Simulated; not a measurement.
# TbTe, PBE: a self-consistent calculation at fixed positions

Program: an electronic-structure code (development build), plane waves with its own PAW datasets. The cell is a known structure type with other elements put in, at an estimated volume. It was generated, and needn't be a real material.

## Input

Lengths are in Å, energies in eV and positions fractional. Keys for the starting density, mixing and convergence are left out.

```yaml
crystal:
  lattice:
    - [0.0, 3.120726, 3.120726]
    - [3.120726, 0.0, 3.120726]
    - [3.120726, 3.120726, 0.0]
  atoms:
    - { symbol: Tb, position: [0.0, 0.0, 0.0] }
    - { symbol: Te, position: [0.5, 0.5, 0.5] }
kpoints:
  mp_grid: { grid: [5, 5, 5], shift: [0.0, 0.0, 0.0] }
magnetization:
  spin_polarized: false
scf:
  occupations: { method: fermi_dirac }
  lower_state_search: "off"
hamiltonian:
  pseudopotentials: { kind: paw }
  xc: pbe
basis:
  ecutwfc: 420
```

## Result

- Free energy: -16921.9256 eV per cell, -8460.9628 eV per atom (its zero depends on the PAW datasets)
- Energy extrapolated to zero smearing: -16921.4995 eV per cell
- Valence electrons: 35
- k-points at the start of the run: 10
- Spin: not polarised

Electrons near each atom are the smooth valence density's integral over a sphere (radii in Å: Tb 1.40, Te 1.40). The spheres may overlap, only waves up to 11 Å⁻¹ are summed, and the values aren't ionic charges.

| Atom | Electrons |
|---|---|
| Tb 1 | 16.88 |
| Te 2 | 14.29 |

Long-wave Fourier components of the smooth valence density, as its integral over the cell times exp(-iG·r), in electrons:

| h k l | d, Å | Re | Im |
|---|---|---|---|
| 1 1 1 | 3.603 | 2.30 | 0.00 |
| 0 0 1 | 3.603 | 2.30 | 0.00 |
| 0 1 0 | 3.603 | 2.30 | 0.00 |
| 1 0 0 | 3.603 | 2.30 | 0.00 |
| 0 1 1 | 3.121 | 21.7 | 0.00 |
| 1 0 1 | 3.121 | 21.7 | 0.00 |
| 1 1 0 | 3.121 | 21.7 | 0.00 |
| 1 1 2 | 2.207 | 15.6 | 0.00 |
| 1 -1 0 | 2.207 | 15.6 | 0.00 |
| 0 1 -1 | 2.207 | 15.6 | 0.00 |
| 1 0 -1 | 2.207 | 15.6 | 0.00 |
| 1 2 1 | 2.207 | 15.6 | 0.00 |
| 2 1 1 | 2.207 | 15.6 | 0.00 |
| 0 2 1 | 1.882 | 1.73 | 0.00 |

This state isn't known to be the ground state.
